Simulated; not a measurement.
# Sr2F2Cl2, LDA: a self-consistent calculation at fixed positions

Program: an electronic-structure code (development build), plane waves with its own PAW datasets. The cell matches entry 9013892 of the Crystallography Open Database, at 1.002 times its volume per atom.

## Input

Lengths are in Å, energies in eV and positions fractional. Keys for the starting density, mixing and convergence are left out.

```yaml
crystal:
  lattice:
    - [4.12808501, 0.0, 0.0]
    - [0.0, 4.12808501, 0.0]
    - [0.0, 0.0, 6.96158479]
  atoms:
    - { symbol: Sr, position: [0.25, 0.25, 0.2015] }
    - { symbol: Sr, position: [0.75, 0.75, 0.7985] }
    - { symbol: F, position: [0.75, 0.25, 0.0] }
    - { symbol: F, position: [0.25, 0.75, 0.0] }
    - { symbol: Cl, position: [0.25, 0.25, 0.6429] }
    - { symbol: Cl, position: [0.75, 0.75, 0.3571] }
kpoints:
  mp_grid: { grid: [4, 4, 3], shift: [0.5, 0.5, 0.5] }
magnetization:
  spin_polarized: false
scf:
  occupations: { method: fermi_dirac }
hamiltonian:
  pseudopotentials: { kind: paw }
  xc: lda
basis:
  ecutwfc: 420
```

## Result

- Free energy: -10578.6875 eV per cell, -1763.1146 eV per atom (its zero depends on the PAW datasets)
- Energy extrapolated to zero smearing: -10578.6875 eV per cell
- Valence electrons: 48
- k-points at the start of the run: 6
- Spin: not polarised

Electrons near each atom are the smooth valence density's integral over a sphere (radii in Å: Sr 1.40, F 0.96, Cl 1.28). The spheres may overlap, only waves up to 11 Å⁻¹ are summed, and the values aren't ionic charges.

| Atom | Electrons |
|---|---|
| Sr 1 | 8.02 |
| Sr 2 | 8.02 |
| F 3 | 6.69 |
| F 4 | 6.69 |
| Cl 5 | 6.21 |
| Cl 6 | 6.21 |

Long-wave Fourier components of the smooth valence density, as its integral over the cell times exp(-iG·r), in electrons:

| h k l | d, Å | Re | Im |
|---|---|---|---|
| 0 0 1 | 6.962 | 10.7 | 0.00 |
| 0 1 1 | 3.551 | -3.76 | 0.00 |
| 0 1 -1 | 3.551 | 3.76 | 0.00 |
| 1 0 1 | 3.551 | -3.76 | 0.00 |
| 1 0 -1 | 3.551 | 3.76 | 0.00 |
| 0 0 2 | 3.481 | 1.05 | 0.00 |
| 1 1 0 | 2.919 | -4.91 | 0.00 |
| 1 -1 0 | 2.919 | 4.91 | 0.00 |
| 1 1 1 | 2.692 | 11.6 | 0.00 |
| 1 1 -1 | 2.692 | 11.6 | 0.00 |
| 1 -1 1 | 2.692 | -11.6 | 0.00 |
| 1 -1 -1 | 2.692 | -11.6 | 0.00 |
| 0 1 2 | 2.661 | -10.2 | 0.00 |
| 0 1 -2 | 2.661 | 10.2 | 0.00 |

This state isn't known to be the ground state.
